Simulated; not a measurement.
# Ga8N7, PBE: a self-consistent calculation at fixed positions

Program: an electronic-structure code (development build), plane waves with its own PAW datasets. The cell is a crystal's, with a point defect. It was generated, and needn't be a real material.

## Input

Lengths are in Å, energies in eV and positions fractional. Keys for the starting density, mixing and convergence are left out.

```yaml
crystal:
  lattice:
    - [0.0, 4.49143384, 4.49143384]
    - [4.49143384, 0.0, 4.49143384]
    - [4.49143384, 4.49143384, 0.0]
  atoms:
    - { symbol: Ga, position: [0.0, 0.0, 0.0] }
    - { symbol: Ga, position: [0.0, 0.0, 0.5] }
    - { symbol: Ga, position: [0.0, 0.5, 0.0] }
    - { symbol: Ga, position: [0.006228183, 0.497923939, 0.497923939], spin: 0.25 }
    - { symbol: Ga, position: [0.5, 0.0, 0.0] }
    - { symbol: Ga, position: [0.497923939, 0.006228183, 0.497923939], spin: 0.25 }
    - { symbol: Ga, position: [0.497923939, 0.497923939, 0.006228183], spin: 0.25 }
    - { symbol: Ga, position: [0.497923939, 0.497923939, 0.497923939], spin: 0.25 }
    - { symbol: "N", position: [0.125, 0.125, 0.125] }
    - { symbol: "N", position: [0.125, 0.125, 0.625] }
    - { symbol: "N", position: [0.125, 0.625, 0.125] }
    - { symbol: "N", position: [0.125, 0.625, 0.625] }
    - { symbol: "N", position: [0.625, 0.125, 0.125] }
    - { symbol: "N", position: [0.625, 0.125, 0.625] }
    - { symbol: "N", position: [0.625, 0.625, 0.125] }
kpoints:
  mp_grid: { grid: [4, 4, 4], shift: [0.0, 0.0, 0.0] }
magnetization:
  spin_polarized: true
scf:
  occupations: { method: fermi_dirac }
hamiltonian:
  pseudopotentials: { kind: paw }
  xc: pbe
basis:
  ecutwfc: 420
total_charge: 2
```

## Result

- Free energy: -32976.6122 eV per cell, -2198.4408 eV per atom (its zero depends on the PAW datasets)
- Energy extrapolated to zero smearing: -32976.5421 eV per cell
- Valence electrons: 137
- k-points at the start of the run: 8
- Spin: collinear, with every site's spin moment under 0.01 μB

Electrons near each atom are the smooth valence density's integral over a sphere (radii in Å: Ga 1.40, N 1.02). The spheres may overlap, only waves up to 11 Å⁻¹ are summed, and the values aren't ionic charges.

| Atom | Electrons |
|---|---|
| Ga 1 | 12.93 |
| Ga 2 | 12.93 |
| Ga 3 | 12.93 |
| Ga 4 | 12.60 |
| Ga 5 | 12.93 |
| Ga 6 | 12.60 |
| Ga 7 | 12.60 |
| Ga 8 | 12.60 |
| N 9 | 4.94 |
| N 10 | 4.94 |
| N 11 | 4.94 |
| N 12 | 4.94 |
| N 13 | 4.94 |
| N 14 | 4.94 |
| N 15 | 4.94 |

Long-wave Fourier components of the smooth valence density, as its integral over the cell times exp(-iG·r), in electrons:

| h k l | d, Å | Re | Im |
|---|---|---|---|
| 0 0 1 | 5.186 | 3.27 | -4.09 |
| 0 1 0 | 5.186 | 3.27 | -4.09 |
| 1 0 0 | 5.186 | 3.27 | -4.09 |
| 1 1 1 | 5.186 | -3.27 | -4.09 |
| 0 1 1 | 4.491 | 0.00 | 5.43 |
| 1 0 1 | 4.491 | 0.00 | 5.43 |
| 1 1 0 | 4.491 | 0.00 | 5.43 |
| 0 1 -1 | 3.176 | -3.62 | 0.00 |
| 1 0 -1 | 3.176 | -3.62 | 0.00 |
| 1 1 2 | 3.176 | 3.62 | 0.00 |
| 1 2 1 | 3.176 | 3.62 | 0.00 |
| 1 -1 0 | 3.176 | -3.62 | 0.00 |
| 2 1 1 | 3.176 | 3.62 | 0.00 |
| 0 1 2 | 2.708 | -2.17 | -2.44 |

This state isn't known to be the ground state.
